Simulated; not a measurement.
# TbGe2Ag2, a composed functional +U: a self-consistent calculation at fixed positions

Program: an electronic-structure code (development build), plane waves with its own PAW datasets. The cell is a slab in vacuum. It was generated, and needn't be a real material.

## Input

Lengths are in Å, energies in eV and positions fractional. Keys for the starting density, mixing and convergence are left out.

```yaml
crystal:
  lattice:
    - [4.350677, 0.0, 0.0]
    - [2.178573, 5.896821, 0.0]
    - [0.0, 0.0, 15.500471]
  atoms:
    - { symbol: Tb, position: [0.049535, 0.94477, 0.024299], spin: 6.0 }
    - { symbol: Ge, position: [0.680051, 0.624422, 0.126944], spin: 0.0 }
    - { symbol: Ge, position: [0.426492, 0.044232, 0.192621], spin: 0.0 }
    - { symbol: Ag, position: [0.276798, 0.370167, 0.084457], spin: 0.0 }
    - { symbol: Ag, position: [0.871944, 0.244225, 0.229247], spin: 0.0 }
kpoints:
  mp_grid: { grid: [5, 3, 1], shift: [0.0, 0.0, 0.0] }
magnetization:
  spin_polarized: true
scf:
  occupations: { method: fermi_dirac, width: 0.0205 }
hamiltonian:
  pseudopotentials: { kind: paw }
  xc:
    exchange: { pbe: { weight: 1.0, kappa: 1.241, mu: 0.1186 } }
    correlation: { pbe: 1.0 }
  hubbard:
    projectors: all-electron-ortho-atomic
    sites: [{ species: Tb, l: f, u_eff: 5.3 }]
basis:
  ecutwfc: 420
```

## Result

- Free energy: -33331.9864 eV per cell, -6666.3973 eV per atom (its zero depends on the PAW datasets)
- Energy extrapolated to zero smearing: -33331.9851 eV per cell
- Valence electrons: 85
- k-points at the start of the run: 8
- Spin: collinear
- Total spin moment of the cell: about 6.1 μB

Electrons near each atom are the smooth valence density's integral over a sphere (radii in Å: Tb 1.40, Ge 1.40, Ag 1.40). The spheres may overlap, only waves up to 11 Å⁻¹ are summed, and the values aren't ionic charges. The spin moments are the program's own, from other spheres that don't overlap.

| Atom | Electrons | Spin moment, μB |
|---|---|---|
| Tb 1 | 16.49 | 6.12 |
| Ge 2 | 12.74 | -0.04 |
| Ge 3 | 12.90 | -0.02 |
| Ag 4 | 18.06 | -0.01 |
| Ag 5 | 18.04 | -0.01 |

Eigenvalues of the Hubbard occupation matrices (spin up; spin down):

- Tb 1 4f: 1.00 1.00 1.00 1.00 1.00 1.00 1.00; 0.00 0.00 0.01 0.01 0.01 0.02 1.00

Long-wave Fourier components of the smooth valence density, as its integral over the cell times exp(-iG·r), in electrons:

| h k l | d, Å | Re | Im |
|---|---|---|---|
| 0 0 1 | 15.501 | 51.3 | -53.6 |
| 0 0 2 | 7.750 | -2.23 | -47.2 |
| 0 1 0 | 5.897 | 7.10 | -18.4 |
| 0 1 1 | 5.511 | -15.9 | -4.56 |
| 0 1 -1 | 5.511 | 21.4 | -0.51 |
| 0 0 3 | 5.167 | -12.2 | -10.9 |
| 0 1 2 | 4.693 | -7.48 | 22.5 |
| 0 1 -2 | 4.693 | 5.45 | 10.8 |
| 1 1 0 | 4.082 | 1.03 | -10.1 |
| 1 0 0 | 4.081 | 6.15 | -3.15 |
| 1 1 1 | 3.948 | -12.4 | 5.61 |
| 1 1 -1 | 3.948 | 13.6 | -2.92 |
| 1 0 1 | 3.947 | 10.1 | -8.41 |
| 1 0 -1 | 3.947 | 0.10 | -11.7 |

This state isn't known to be the ground state. An open f shell has many self-consistent states, and a run often ends in a higher one.
